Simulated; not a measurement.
# EuLiCs2F6, r2SCAN: a self-consistent calculation at fixed positions

Program: an electronic-structure code (development build), plane waves with its own PAW datasets. The cell is a known structure type with other elements put in, at an estimated volume. It was generated, and needn't be a real material.

## Input

Lengths are in Å, energies in eV and positions fractional. Keys for the starting density, mixing and convergence are left out.

```yaml
crystal:
  lattice:
    - [0.0, 4.31607411, 4.31607411]
    - [4.31607411, 0.0, 4.31607411]
    - [4.31607411, 4.31607411, 0.0]
  atoms:
    - { symbol: Eu, position: [0.0, 0.0, 0.0], spin: 6.0 }
    - { symbol: Li, position: [0.5, 0.5, 0.5] }
    - { symbol: Cs, position: [0.25, 0.25, 0.25] }
    - { symbol: Cs, position: [0.75, 0.75, 0.75] }
    - { symbol: F, position: [0.737484337, 0.262515663, 0.262515663] }
    - { symbol: F, position: [0.262515663, 0.737484337, 0.737484337] }
    - { symbol: F, position: [0.262515663, 0.737484337, 0.262515663] }
    - { symbol: F, position: [0.737484337, 0.262515663, 0.737484337] }
    - { symbol: F, position: [0.262515663, 0.262515663, 0.737484337] }
    - { symbol: F, position: [0.737484337, 0.737484337, 0.262515663] }
kpoints:
  mp_grid: { grid: [4, 4, 4], shift: [0.0, 0.0, 0.0] }
magnetization:
  spin_polarized: true
scf:
  occupations: { method: gaussian, width: 0.015 }
hamiltonian:
  pseudopotentials: { kind: paw }
  xc: r2scan
basis:
  ecutwfc: 500
```

## Result

- Free energy: -25231.9182 eV per cell, -2523.1918 eV per atom (its zero depends on the PAW datasets)
- Energy extrapolated to zero smearing: -25231.9182 eV per cell
- Valence electrons: 80
- k-points at the start of the run: 36 (the crystal's symmetry wasn't imposed)
- Spin: collinear
- Total spin moment of the cell: about 6.0 μB

Electrons near each atom are the smooth valence density's integral over a sphere (radii in Å: Eu 1.40, Li 1.40, Cs 1.40, F 0.96). The spheres may overlap, only waves up to 11 Å⁻¹ are summed, and the values aren't ionic charges. The spin moments are the program's own, from other spheres that don't overlap.

| Atom | Electrons | Spin moment, μB |
|---|---|---|
| Eu 1 | 14.69 | 5.90 |
| Li 2 | 3.29 | 0.00 |
| Cs 3 | 6.73 | 0.00 |
| Cs 4 | 6.73 | 0.00 |
| F 5 | 6.74 | -0.01 |
| F 6 | 6.74 | -0.01 |
| F 7 | 6.74 | -0.01 |
| F 8 | 6.74 | -0.01 |
| F 9 | 6.74 | -0.01 |
| F 10 | 6.74 | -0.01 |

Long-wave Fourier components of the smooth valence density, as its integral over the cell times exp(-iG·r), in electrons:

| h k l | d, Å | Re | Im |
|---|---|---|---|
| 0 0 1 | 4.984 | 7.65 | 0.00 |
| 0 1 0 | 4.984 | 7.65 | 0.00 |
| 1 0 0 | 4.984 | 7.65 | 0.00 |
| 1 1 1 | 4.984 | 7.65 | 0.00 |
| 0 1 1 | 4.316 | 17.1 | 0.00 |
| 1 0 1 | 4.316 | 17.1 | 0.00 |
| 1 1 0 | 4.316 | 17.1 | 0.00 |
| 0 1 -1 | 3.052 | 6.79 | 0.00 |
| 1 0 -1 | 3.052 | 6.80 | 0.00 |
| 1 1 2 | 3.052 | 6.80 | 0.00 |
| 1 2 1 | 3.052 | 6.79 | 0.00 |
| 1 -1 0 | 3.052 | 6.79 | 0.00 |
| 2 1 1 | 3.052 | 6.80 | 0.00 |
| 0 1 2 | 2.603 | 7.41 | 0.00 |

This state isn't known to be the ground state.
